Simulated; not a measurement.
# Ti2Sm2Ge2, PBE: a self-consistent calculation at fixed positions

Program: an electronic-structure code (development build), plane waves with its own PAW datasets. The cell matches entry 1521591 of the Crystallography Open Database, at 1.003 times its volume per atom.

## Input

Lengths are in Å, energies in eV and positions fractional. Keys for the starting density, mixing and convergence are left out.

```yaml
crystal:
  lattice:
    - [4.07938836, 0.0, 0.0]
    - [0.0, 4.07938836, 0.0]
    - [0.0, 0.0, 7.75734488]
  atoms:
    - { symbol: Ti, position: [0.75, 0.25, 0.0] }
    - { symbol: Ti, position: [0.25, 0.75, 0.0] }
    - { symbol: Sm, position: [0.25, 0.25, 0.657] }
    - { symbol: Sm, position: [0.75, 0.75, 0.343] }
    - { symbol: Ge, position: [0.25, 0.25, 0.299] }
    - { symbol: Ge, position: [0.75, 0.75, 0.701] }
kpoints:
  mp_grid: { grid: [5, 5, 3], shift: [0.5, 0.5, 0.5] }
magnetization:
  spin_polarized: true
scf:
  occupations: { method: fermi_dirac, width: 0.0869 }
hamiltonian:
  pseudopotentials: { kind: paw }
  xc: pbe
basis:
  ecutwfc: 420
```

## Result

- Free energy: -30079.8883 eV per cell, -5013.3147 eV per atom (its zero depends on the PAW datasets)
- Energy extrapolated to zero smearing: -30079.6640 eV per cell
- Valence electrons: 84
- k-points at the start of the run: 38 (the crystal's symmetry wasn't imposed)
- Spin: collinear
- Total spin moment of the cell: about 10.6 μB

Electrons near each atom are the smooth valence density's integral over a sphere (radii in Å: Ti 1.40, Sm 1.40, Ge 1.40). The spheres may overlap, only waves up to 11 Å⁻¹ are summed, and the values aren't ionic charges. The spin moments are the program's own, from other spheres that don't overlap.

| Atom | Electrons | Spin moment, μB |
|---|---|---|
| Ti 1 | 10.71 | -0.41 |
| Ti 2 | 10.71 | -0.41 |
| Sm 3 | 13.84 | 5.39 |
| Sm 4 | 13.84 | 5.39 |
| Ge 5 | 13.11 | -0.01 |
| Ge 6 | 13.11 | -0.01 |

Long-wave Fourier components of the smooth valence density, as its integral over the cell times exp(-iG·r), in electrons:

| h k l | d, Å | Re | Im |
|---|---|---|---|
| 0 0 1 | 7.757 | -1.81 | 0.00 |
| 0 0 2 | 3.879 | -9.22 | 0.00 |
| 0 1 1 | 3.611 | -3.35 | 0.00 |
| 0 1 -1 | 3.611 | 3.35 | 0.00 |
| 1 0 1 | 3.611 | -3.35 | 0.00 |
| 1 0 -1 | 3.611 | 3.35 | 0.00 |
| 1 1 0 | 2.885 | -21.7 | 0.00 |
| 1 -1 0 | 2.885 | 21.7 | 0.00 |
| 0 1 2 | 2.811 | -4.12 | 0.00 |
| 0 1 -2 | 2.811 | 4.12 | 0.00 |
| 1 0 2 | 2.811 | -4.12 | 0.00 |
| 1 0 -2 | 2.811 | 4.12 | 0.00 |
| 1 1 1 | 2.704 | 27.4 | 0.00 |
| 1 1 -1 | 2.704 | 27.3 | 0.00 |

This state isn't known to be the ground state. An open f shell has many self-consistent states, and a run often ends in a higher one.
